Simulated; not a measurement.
# ICsS2, r2SCAN: a self-consistent calculation at fixed positions

Program: an electronic-structure code (development build), plane waves with its own PAW datasets. The cell is a known structure type with other elements put in, at an estimated volume. It was generated, and needn't be a real material.

## Input

Lengths are in Å, energies in eV and positions fractional. Keys for the starting density, mixing and convergence are left out.

```yaml
crystal:
  lattice:
    - [5.301484, 0.0, 0.0]
    - [1.754841, 5.002627, 0.0]
    - [1.754841, 1.244099, 4.845463]
  atoms:
    - { symbol: I, position: [0.5, 0.5, 0.5] }
    - { symbol: Cs, position: [0.0, 0.0, 0.0] }
    - { symbol: S, position: [0.2913, 0.2913, 0.2913] }
    - { symbol: S, position: [0.7087, 0.7087, 0.7087] }
kpoints:
  mp_grid: { grid: [4, 4, 4], shift: [0.0, 0.0, 0.0] }
magnetization:
  spin_polarized: false
scf:
  occupations: { method: fermi_dirac }
  lower_state_search: "off"
hamiltonian:
  pseudopotentials: { kind: paw }
  xc: r2scan
basis:
  ecutwfc: 500
```

## Result

- Free energy: -15025.9119 eV per cell, -3756.4780 eV per atom (its zero depends on the PAW datasets)
- Energy extrapolated to zero smearing: -15025.8173 eV per cell
- Valence electrons: 38
- k-points at the start of the run: 13
- Spin: not polarised

Electrons near each atom are the smooth valence density's integral over a sphere (radii in Å: I 1.40, Cs 1.40, S 1.32). The spheres may overlap, only waves up to 11 Å⁻¹ are summed, and the values aren't ionic charges.

| Atom | Electrons |
|---|---|
| I 1 | 14.98 |
| Cs 2 | 6.70 |
| S 3 | 5.15 |
| S 4 | 5.15 |

Long-wave Fourier components of the smooth valence density, as its integral over the cell times exp(-iG·r), in electrons:

| h k l | d, Å | Re | Im |
|---|---|---|---|
| 0 0 1 | 4.846 | -10.1 | 0.00 |
| 0 1 0 | 4.846 | -10.1 | 0.00 |
| 1 0 0 | 4.846 | -10.1 | 0.00 |
| 0 1 1 | 3.953 | 10.2 | 0.00 |
| 1 0 1 | 3.953 | 10.2 | 0.00 |
| 1 1 0 | 3.953 | 10.2 | 0.00 |
| 1 1 1 | 3.946 | -2.26 | 0.00 |
| 0 1 -1 | 3.066 | 18.6 | 0.00 |
| 1 0 -1 | 3.066 | 18.6 | 0.00 |
| 1 -1 0 | 3.066 | 18.6 | 0.00 |
| 1 -1 1 | 2.591 | -7.62 | 0.00 |
| 1 1 -1 | 2.591 | -7.62 | 0.00 |
| 1 -1 -1 | 2.591 | -7.62 | 0.00 |
| 1 1 2 | 2.585 | 12.8 | 0.00 |

This state isn't known to be the ground state.
